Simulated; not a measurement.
# MnCl2, HSE06: a self-consistent calculation at fixed positions

Program: an electronic-structure code (development build), plane waves with its own PAW datasets. The cell is a known structure type with other elements put in, then strained and with its atoms displaced. It was generated, and needn't be a real material.

## Input

Lengths are in Å, energies in eV and positions fractional. Keys for the starting density, mixing and convergence are left out.

```yaml
crystal:
  lattice:
    - [3.669674, -0.01379, 0.047416]
    - [-1.846779, 3.176387, -0.043543]
    - [0.076834, -0.037113, 5.932311]
  atoms:
    - { symbol: Mn, position: [0.943572, 0.968312, 0.00508] }
    - { symbol: Cl, position: [0.300913, 0.626893, 0.273189] }
    - { symbol: Cl, position: [0.725611, 0.314717, 0.755147] }
kpoints:
  mp_grid: { grid: [4, 4, 2], shift: [0, 0, 0] }
magnetization:
  spin_polarized: false
scf:
  occupations: { method: fermi_dirac }
hamiltonian:
  pseudopotentials: { kind: paw }
  xc: hse06
basis:
  ecutwfc: 420
```

## Result

The hybrid ran on the mesh above. Its free energy and density were then corrected to a 6×6×3 mesh, by adding the change that a PBE run showed between the two meshes.

- Free energy: -6057.8400 eV per cell, -2019.2800 eV per atom (its zero depends on the PAW datasets)
- Valence electrons: 29
- k-points at the start of the run: 20
- Spin: not polarised

Electrons near each atom are the smooth valence density's integral over a sphere (radii in Å: Mn 1.40, Cl 1.28). The spheres may overlap, only waves up to 11 Å⁻¹ are summed, and the values aren't ionic charges.

| Atom | Electrons |
|---|---|
| Mn 1 | 13.89 |
| Cl 2 | 6.17 |
| Cl 3 | 6.21 |

Long-wave Fourier components of the smooth valence density, as the integral over the cell of the density times exp(-iG·r), in electrons:

| h k l | d, Å | Re | Im |
|---|---|---|---|
| 0 0 1 | 5.931 | 12.6 | -0.38 |
| 1 -1 0 | 3.185 | 5.56 | 3.04 |
| 0 1 0 | 3.169 | 6.29 | 1.33 |
| 1 0 0 | 3.165 | 8.22 | 3.86 |
| 0 0 2 | 2.965 | 3.51 | 0.58 |
| 1 -1 1 | 2.840 | 14.5 | -0.47 |
| 1 0 1 | 2.811 | 3.44 | 4.26 |
| 0 1 -1 | 2.810 | 4.76 | 0.91 |
| 0 1 1 | 2.781 | 14.9 | 2.13 |
| 1 0 -1 | 2.774 | 15.2 | 3.77 |
| 1 -1 -1 | 2.773 | 5.37 | 2.67 |
| 1 -1 2 | 2.202 | 10.2 | -0.19 |
| 1 0 2 | 2.182 | 8.99 | 2.10 |
| 0 1 -2 | 2.179 | 10.0 | 2.93 |

This state isn't known to be the ground state. Spin polarisation was switched off, and a magnetic state may lie much lower.
